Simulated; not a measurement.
# Bi2Pd4O8Li2, r2SCAN: a self-consistent calculation at fixed positions

Program: an electronic-structure code (development build), plane waves with its own PAW datasets. The cell is strained, with displaced atoms. It was generated, and needn't be a real material.

## Input

Lengths are in Å, energies in eV and positions fractional. Keys for the starting density, mixing and convergence are left out.

```yaml
crystal:
  lattice:
    - [6.92038, -0.036819, 0.149679]
    - [-0.036819, 6.801638, 0.005975]
    - [0.094337, 0.003766, 4.466267]
  atoms:
    - { symbol: Bi, position: [0.255735, 0.250321, 0.491198] }
    - { symbol: Bi, position: [0.743913, 0.746444, 0.507339] }
    - { symbol: Pd, position: [0.01156, 0.008202, 0.007102] }
    - { symbol: Pd, position: [0.502226, 0.008722, 0.018421] }
    - { symbol: Pd, position: [0.502369, 0.497518, 0.995212] }
    - { symbol: Pd, position: [0.999944, 0.503075, 0.992019] }
    - { symbol: O, position: [0.249068, 0.987901, 0.240613] }
    - { symbol: O, position: [0.51413, 0.245472, 0.229436] }
    - { symbol: O, position: [0.239852, 0.527382, 0.222736] }
    - { symbol: O, position: [0.972876, 0.253522, 0.232404] }
    - { symbol: O, position: [0.739454, 0.011511, 0.766912] }
    - { symbol: O, position: [0.01632, 0.744088, 0.783273] }
    - { symbol: O, position: [0.750631, 0.471872, 0.761898] }
    - { symbol: O, position: [0.469348, 0.749641, 0.770768] }
    - { symbol: Li, position: [0.749954, 0.250832, 0.501721] }
    - { symbol: Li, position: [0.250216, 0.751191, 0.499533] }
kpoints:
  mp_grid: { grid: [3, 3, 4], shift: [0.5, 0.5, 0.0] }
magnetization:
  spin_polarized: false
scf:
  occupations: { method: fermi_dirac }
  lower_state_search: "off"
hamiltonian:
  pseudopotentials: { kind: paw }
  xc: r2scan
basis:
  ecutwfc: 500
```

## Result

- Free energy: -57720.5359 eV per cell, -3607.5335 eV per atom (its zero depends on the PAW datasets)
- Energy extrapolated to zero smearing: -57720.5338 eV per cell
- Valence electrons: 156
- k-points at the start of the run: 19
- Spin: not polarised

Electrons near each atom are the smooth valence density's integral over a sphere (radii in Å: Bi 1.40, Pd 1.40, O 0.95, Li 1.40). The spheres may overlap, only waves up to 11 Å⁻¹ are summed, and the values aren't ionic charges.

| Atom | Electrons |
|---|---|
| Bi 1 | 12.91 |
| Bi 2 | 12.84 |
| Pd 3 | 17.53 |
| Pd 4 | 17.88 |
| Pd 5 | 17.66 |
| Pd 6 | 17.78 |
| O 7 | 5.77 |
| O 8 | 5.82 |
| O 9 | 5.70 |
| O 10 | 5.72 |
| O 11 | 5.72 |
| O 12 | 5.74 |
| O 13 | 5.73 |
| O 14 | 5.70 |
| Li 15 | 3.63 |
| Li 16 | 3.52 |

Long-wave Fourier components of the smooth valence density, as its integral over the cell times exp(-iG·r), in electrons:

| h k l | d, Å | Re | Im |
|---|---|---|---|
| 1 0 0 | 6.915 | -0.88 | -0.91 |
| 0 1 0 | 6.801 | -0.41 | -1.66 |
| 1 -1 0 | 4.875 | 10.9 | -2.06 |
| 1 1 0 | 4.823 | -13.1 | -0.60 |
| 0 0 1 | 4.463 | 37.1 | -1.23 |
| 1 0 1 | 3.825 | -17.0 | -0.32 |
| 0 1 1 | 3.735 | -18.4 | -4.28 |
| 0 1 -1 | 3.728 | 17.8 | 2.68 |
| 1 0 -1 | 3.679 | 18.7 | -1.50 |
| 2 0 0 | 3.458 | 28.1 | -2.30 |
| 0 2 0 | 3.401 | 27.9 | -3.43 |
| 1 -1 1 | 3.340 | -14.2 | -0.66 |
| 1 1 1 | 3.328 | 13.6 | 1.83 |
| 1 -1 -1 | 3.246 | -13.2 | -1.40 |

This state isn't known to be the ground state.
